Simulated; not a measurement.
# F6CsBr, r2SCANh: a self-consistent calculation at fixed positions

Program: an electronic-structure code (development build), plane waves with its own PAW datasets. The cell is strained, with displaced atoms. It was generated, and needn't be a real material.

## Input

Lengths are in Å, energies in eV and positions fractional. Keys for the starting density, mixing and convergence are left out.

```yaml
crystal:
  lattice:
    - [5.098387, 0.160151, 0.037594]
    - [-0.418118, 4.96538, -0.066299]
    - [-0.560508, -0.715941, 5.178739]
  atoms:
    - { symbol: F, position: [0.055783, 0.779241, 0.708824] }
    - { symbol: F, position: [0.70292, 0.062387, 0.79378] }
    - { symbol: F, position: [0.812623, 0.687682, 0.068138] }
    - { symbol: F, position: [0.925017, 0.158028, 0.296306] }
    - { symbol: F, position: [0.298432, 0.928277, 0.210042] }
    - { symbol: F, position: [0.192666, 0.280421, 0.921049] }
    - { symbol: Cs, position: [0.480878, 0.494562, 0.497522] }
    - { symbol: Br, position: [0.991472, 0.996795, 0.017681] }
kpoints:
  mp_grid: { grid: [2, 2, 2], shift: [0, 0, 0] }
magnetization:
  spin_polarized: false
scf:
  occupations: { method: fermi_dirac }
hamiltonian:
  pseudopotentials: { kind: paw }
  xc: r2scanh
basis:
  ecutwfc: 500
```

## Result

The hybrid ran on the mesh above. Its free energy and density were then corrected to a 4×4×4 mesh, by adding the change that an r2SCAN run showed between the two meshes.

- Free energy: -13329.9954 eV per cell, -1666.2494 eV per atom (its zero depends on the PAW datasets)
- Valence electrons: 58
- k-points at the start of the run: 8
- Spin: not polarised

Electrons near each atom are the smooth valence density's integral over a sphere (radii in Å: F 0.96, Cs 1.40, Br 1.40). The spheres may overlap, only waves up to 11 Å⁻¹ are summed, and the values aren't ionic charges.

| Atom | Electrons |
|---|---|
| F 1 | 6.74 |
| F 2 | 6.73 |
| F 3 | 6.74 |
| F 4 | 6.85 |
| F 5 | 6.74 |
| F 6 | 6.73 |
| Cs 7 | 6.70 |
| Br 8 | 8.16 |

Long-wave Fourier components of the smooth valence density, as its integral over the cell times exp(-iG·r), in electrons:

| h k l | d, Å | Re | Im |
|---|---|---|---|
| 0 0 1 | 5.173 | 10.0 | -0.01 |
| 1 0 0 | 5.062 | 11.4 | 0.10 |
| 0 1 0 | 4.923 | 11.4 | 0.90 |
| 0 1 -1 | 3.859 | 7.05 | 1.82 |
| 1 0 -1 | 3.840 | 9.37 | 0.41 |
| 1 -1 0 | 3.656 | 8.41 | -0.44 |
| 1 0 1 | 3.431 | 5.23 | 0.86 |
| 1 1 0 | 3.415 | 4.43 | 2.03 |
| 0 1 1 | 3.331 | 4.39 | -1.72 |
| 1 1 -1 | 3.115 | 5.05 | 1.29 |
| 1 -1 1 | 3.025 | 4.61 | -2.02 |
| 1 -1 -1 | 2.948 | 5.54 | -0.29 |
| 1 1 1 | 2.643 | -27.0 | -3.65 |
| 0 0 2 | 2.587 | -7.45 | 0.61 |

This state isn't known to be the ground state.
